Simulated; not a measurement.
# NPr, r2SCANh: a self-consistent calculation at fixed positions

Program: an electronic-structure code (development build), plane waves with its own PAW datasets. The cell matches entry 1538272 of the Crystallography Open Database, at 1.071 times its volume per atom.

## Input

Lengths are in Å, energies in eV and positions fractional. Keys for the starting density, mixing and convergence are left out.

```yaml
crystal:
  lattice:
    - [0.0, 2.61656, 2.61656]
    - [2.61656, 0.0, 2.61656]
    - [2.61656, 2.61656, 0.0]
  atoms:
    - { symbol: "N", position: [0.5, 0.5, 0.5] }
    - { symbol: Pr, position: [0.0, 0.0, 0.0], spin: 2.0 }
kpoints:
  mp_grid: { grid: [4, 4, 4], shift: [0, 0, 0] }
magnetization:
  spin_polarized: true
scf:
  occupations: { method: fermi_dirac }
hamiltonian:
  pseudopotentials: { kind: paw }
  xc: r2scanh
basis:
  ecutwfc: 500
```

## Result

The hybrid ran on the mesh above. Its free energy and density were then corrected to a 6×6×6 mesh, by adding the change that an r2SCAN run showed between the two meshes.

- Free energy: -7336.0338 eV per cell, -3668.0169 eV per atom (its zero depends on the PAW datasets)
- Valence electrons: 18
- Spin: collinear
- Total spin moment of the cell: about 2.0 μB

Electrons near each atom are the smooth valence density's integral over a sphere (radii in Å: N 1.02, Pr 1.40). The spheres may overlap, only waves up to 11 Å⁻¹ are summed, and the values aren't ionic charges. The spin moments are the program's own, from other spheres that don't overlap.

| Atom | Electrons | Spin moment, μB |
|---|---|---|
| N 1 | 4.77 | -0.10 |
| Pr 2 | 10.40 | 1.96 |

Long-wave Fourier components of the smooth valence density, as its integral over the cell times exp(-iG·r), in electrons:

| h k l | d, Å | Re | Im |
|---|---|---|---|
| 1 1 1 | 3.021 | 2.13 | 0.00 |
| 0 0 1 | 3.021 | 2.10 | 0.00 |
| 0 1 0 | 3.021 | 2.10 | 0.00 |
| 1 0 0 | 3.021 | 2.10 | 0.00 |
| 0 1 1 | 2.617 | 7.67 | 0.00 |
| 1 0 1 | 2.617 | 7.67 | 0.00 |
| 1 1 0 | 2.617 | 7.67 | 0.00 |
| 1 1 2 | 1.850 | 3.55 | 0.00 |
| 1 -1 0 | 1.850 | 3.52 | 0.00 |
| 1 2 1 | 1.850 | 3.55 | 0.00 |
| 2 1 1 | 1.850 | 3.55 | 0.00 |
| 0 1 -1 | 1.850 | 3.52 | 0.00 |
| 1 0 -1 | 1.850 | 3.52 | 0.00 |
| 0 2 1 | 1.578 | -0.28 | 0.00 |

This state isn't known to be the ground state. A hybrid can settle in a wrong state on a partly filled d or f shell, so these values are doubtful.
